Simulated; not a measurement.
# EuO2, a composed functional +U: a self-consistent calculation at fixed positions

Program: an electronic-structure code (development build), plane waves with its own PAW datasets. The cell is a known structure type with other elements put in, then strained and with its atoms displaced. It was generated, and needn't be a real material.

## Input

Lengths are in Å, energies in eV and positions fractional. Keys for the starting density, mixing and convergence are left out.

```yaml
crystal:
  lattice:
    - [0.009326, 2.748562, 2.759609]
    - [2.741326, 0.008022, 2.760913]
    - [2.741955, 2.750495, 0.007394]
  atoms:
    - { symbol: Eu, position: [0.004239, 0.983199, 0.0084] }
    - { symbol: O, position: [0.257924, 0.242508, 0.252824] }
    - { symbol: O, position: [0.740889, 0.727925, 0.774696] }
kpoints:
  mp_grid: { grid: [6, 6, 6], shift: [0.0, 0.0, 0.0] }
magnetization:
  spin_polarized: false
scf:
  occupations: { method: cold, width: 0.0361 }
hamiltonian:
  pseudopotentials: { kind: paw }
  xc: { exchange: r2scan, correlation: pbe }
  hubbard:
    projectors: all-electron-ortho-atomic
    sites: [{ species: Eu, l: f, u_eff: 5.99 }]
basis:
  ecutwfc: 500
```

## Result

- Free energy: -9911.3363 eV per cell, -3303.7788 eV per atom (its zero depends on the PAW datasets)
- Energy extrapolated to zero smearing: -9911.3360 eV per cell
- Valence electrons: 29
- k-points at the start of the run: 112
- Spin: not polarised

Electrons near each atom are the smooth valence density's integral over a sphere (radii in Å: Eu 1.40, O 0.95). The spheres may overlap, only waves up to 11 Å⁻¹ are summed, and the values aren't ionic charges.

| Atom | Electrons |
|---|---|
| Eu 1 | 14.68 |
| O 2 | 5.63 |
| O 3 | 5.63 |

Eigenvalues of the Hubbard occupation matrices (for one spin):

- Eu 1 4f: 0.01 0.01 0.01 0.03 0.99 0.99 0.99

Long-wave Fourier components of the smooth valence density, as its integral over the cell times exp(-iG·r), in electrons:

| h k l | d, Å | Re | Im |
|---|---|---|---|
| 1 1 1 | 3.181 | 10.3 | 0.27 |
| 0 0 1 | 3.169 | 10.6 | -0.58 |
| 0 1 0 | 3.168 | 9.51 | 1.01 |
| 1 0 0 | 3.166 | 9.48 | -0.27 |
| 1 1 0 | 2.756 | 0.30 | -0.13 |
| 1 0 1 | 2.745 | 0.23 | 0.01 |
| 0 1 1 | 2.737 | 0.20 | 0.41 |
| 2 1 1 | 1.947 | 11.3 | 0.08 |
| 1 2 1 | 1.945 | 11.2 | 1.32 |
| 0 1 -1 | 1.943 | 11.1 | 1.89 |
| 1 1 2 | 1.942 | 11.3 | -0.59 |
| 1 0 -1 | 1.939 | 11.2 | 0.66 |
| 1 -1 0 | 1.935 | 11.1 | -1.23 |
| 2 2 1 | 1.664 | 3.45 | 0.36 |

This state isn't known to be the ground state.
